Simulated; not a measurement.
# UB2Os3, r2SCAN0: a self-consistent calculation at fixed positions

Program: an electronic-structure code (development build), plane waves with its own PAW datasets. The cell matches entry 1510805 of the Crystallography Open Database, at 1.010 times its volume per atom.

## Input

Lengths are in Å, energies in eV and positions fractional. Keys for the starting density, mixing and convergence are left out.

```yaml
crystal:
  lattice:
    - [5.540983, 0.0, 0.0]
    - [-2.770491, 4.798634, 0.0]
    - [0.0, 0.0, 2.98569]
  atoms:
    - { symbol: U, position: [0.0, 0.0, 0.0], spin: 2.0 }
    - { symbol: B, position: [0.3333, 0.6667, 0.0] }
    - { symbol: B, position: [0.6666, 0.3333, 0.0] }
    - { symbol: Os, position: [0.5, 0.0, 0.5], spin: -2.0 }
    - { symbol: Os, position: [0.5, 0.5, 0.5], spin: 2.0 }
    - { symbol: Os, position: [0.0, 0.5, 0.5], spin: -2.0 }
kpoints:
  mp_grid: { grid: [4, 4, 6], shift: [0, 0, 0] }
magnetization:
  spin_polarized: true
scf:
  occupations: { method: cold, width: 0.0251 }
hamiltonian:
  pseudopotentials: { kind: paw }
  xc: r2scan0
basis:
  ecutwfc: 500
```

## Result

- Free energy: -48590.2831 eV per cell, -8098.3805 eV per atom (its zero depends on the PAW datasets)
- Energy extrapolated to zero smearing: -48590.2830 eV per cell
- Valence electrons: 68
- k-points at the start of the run: 40
- Spin: collinear
- Total spin moment of the cell: about 1.0 μB

Electrons near each atom are the smooth valence density's integral over a sphere (radii in Å: U 1.40, B 1.15, Os 1.40). The spheres may overlap, only waves up to 11 Å⁻¹ are summed, and the values aren't ionic charges. The spin moments are the program's own, from other spheres that don't overlap.

| Atom | Electrons | Spin moment, μB |
|---|---|---|
| U 1 | 10.91 | 1.98 |
| B 2 | 3.37 | 0.00 |
| B 3 | 3.37 | 0.00 |
| Os 4 | 15.32 | -0.28 |
| Os 5 | 15.30 | -0.38 |
| Os 6 | 15.32 | -0.30 |

Long-wave Fourier components of the smooth valence density, as the integral over the cell of the density times exp(-iG·r), in electrons:

| h k l | d, Å | Re | Im |
|---|---|---|---|
| 0 1 0 | 4.799 | -5.46 | 0.00 |
| 1 0 0 | 4.799 | -5.46 | 0.00 |
| 1 -1 0 | 4.799 | -5.49 | 0.00 |
| 0 0 1 | 2.986 | -19.1 | 0.00 |
| 1 1 0 | 2.771 | -1.49 | 0.00 |
| 1 -2 0 | 2.771 | -1.48 | 0.00 |
| 2 -1 0 | 2.771 | -1.49 | 0.00 |
| 0 1 1 | 2.535 | 10.2 | 0.00 |
| 0 1 -1 | 2.535 | 10.2 | 0.00 |
| 1 0 1 | 2.535 | 10.2 | 0.00 |
| 1 0 -1 | 2.535 | 10.2 | 0.00 |
| 1 -1 1 | 2.535 | 10.2 | 0.00 |
| 1 -1 -1 | 2.535 | 10.2 | 0.00 |
| 0 2 0 | 2.399 | 23.1 | 0.00 |

This state isn't known to be the ground state. An open f shell has many self-consistent states, and a run often ends in a higher one.
